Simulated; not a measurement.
# Rb4F12Ge2, PBEsol: a self-consistent calculation at fixed positions

Program: an electronic-structure code (development build), plane waves with its own PAW datasets. The cell is a slab in vacuum. It was generated, and needn't be a real material.

## Input

Lengths are in Å, energies in eV and positions fractional. Keys for the starting density, mixing and convergence are left out.

```yaml
crystal:
  lattice:
    - [5.635681, 0.0, 0.0]
    - [-0.023039, 4.616463, 0.0]
    - [0.0, 0.0, 22.89514859]
  atoms:
    - { symbol: Rb, position: [0.737989, 0.700428, 0.32095164] }
    - { symbol: Rb, position: [0.234899, 0.698885, 0.53720408] }
    - { symbol: Rb, position: [0.740953, 0.30466, 0.46912253] }
    - { symbol: Rb, position: [0.233537, 0.304247, 0.67904836] }
    - { symbol: F, position: [0.239288, 0.216653, 0.45694372] }
    - { symbol: F, position: [0.739298, 0.210904, 0.67270533] }
    - { symbol: F, position: [0.458771, 0.205231, 0.36373256] }
    - { symbol: F, position: [0.953445, 0.198809, 0.5794362] }
    - { symbol: F, position: [0.038464, 0.214361, 0.36379343] }
    - { symbol: F, position: [0.534847, 0.228453, 0.57722556] }
    - { symbol: F, position: [0.244146, 0.7849, 0.33361645] }
    - { symbol: F, position: [0.72441, 0.790484, 0.54858482] }
    - { symbol: F, position: [0.4473, 0.788461, 0.42414643] }
    - { symbol: F, position: [0.962801, 0.789588, 0.63909258] }
    - { symbol: F, position: [0.016902, 0.803877, 0.42519378] }
    - { symbol: F, position: [0.528562, 0.779844, 0.64117761] }
    - { symbol: Ge, position: [0.259156, 0.992685, 0.39561777] }
    - { symbol: Ge, position: [0.732327, 0.98974, 0.61187213] }
kpoints:
  mp_grid: { grid: [3, 4, 1], shift: [0.0, 0.0, 0.0] }
magnetization:
  spin_polarized: false
scf:
  occupations: { method: fermi_dirac }
hamiltonian:
  pseudopotentials: { kind: paw }
  xc: pbesol
basis:
  ecutwfc: 420
```

## Result

- Free energy: -30993.0098 eV per cell, -1721.8339 eV per atom (its zero depends on the PAW datasets)
- Energy extrapolated to zero smearing: -30993.0098 eV per cell
- Valence electrons: 148
- k-points at the start of the run: 7
- Spin: not polarised

Electrons near each atom are the smooth valence density's integral over a sphere (radii in Å: Rb 1.40, F 0.96, Ge 1.40). The spheres may overlap, only waves up to 11 Å⁻¹ are summed, and the values aren't ionic charges.

| Atom | Electrons |
|---|---|
| Rb 1 | 7.45 |
| Rb 2 | 7.47 |
| Rb 3 | 7.47 |
| Rb 4 | 7.45 |
| F 5 | 6.79 |
| F 6 | 6.79 |
| F 7 | 6.85 |
| F 8 | 6.80 |
| F 9 | 6.78 |
| F 10 | 6.79 |
| F 11 | 6.81 |
| F 12 | 6.81 |
| F 13 | 6.94 |
| F 14 | 6.81 |
| F 15 | 6.79 |
| F 16 | 6.86 |
| Ge 17 | 17.68 |
| Ge 18 | 17.14 |

Long-wave Fourier components of the smooth valence density, as the integral over the cell of the density times exp(-iG·r), in electrons:

| h k l | d, Å | Re | Im |
|---|---|---|---|
| 0 0 1 | 22.895 | -110 | 1.65 |
| 0 0 2 | 11.448 | 25.9 | -1.13 |
| 0 0 3 | 7.632 | 39.2 | -1.20 |
| 0 0 4 | 5.724 | -50.7 | 2.94 |
| 1 0 0 | 5.636 | -2.10 | -0.19 |
| 1 0 1 | 5.472 | -21.2 | 0.26 |
| 1 0 -1 | 5.472 | 24.4 | 1.13 |
| 1 0 2 | 5.056 | 35.7 | -0.40 |
| 1 0 -2 | 5.056 | -36.5 | -2.47 |
| 0 1 0 | 4.617 | 33.0 | 1.16 |
| 0 0 5 | 4.579 | 25.1 | -2.48 |
| 1 0 3 | 4.534 | -33.9 | -0.34 |
| 1 0 -3 | 4.534 | 32.3 | 2.66 |
| 0 1 1 | 4.525 | -18.0 | -0.89 |

This state isn't known to be the ground state.
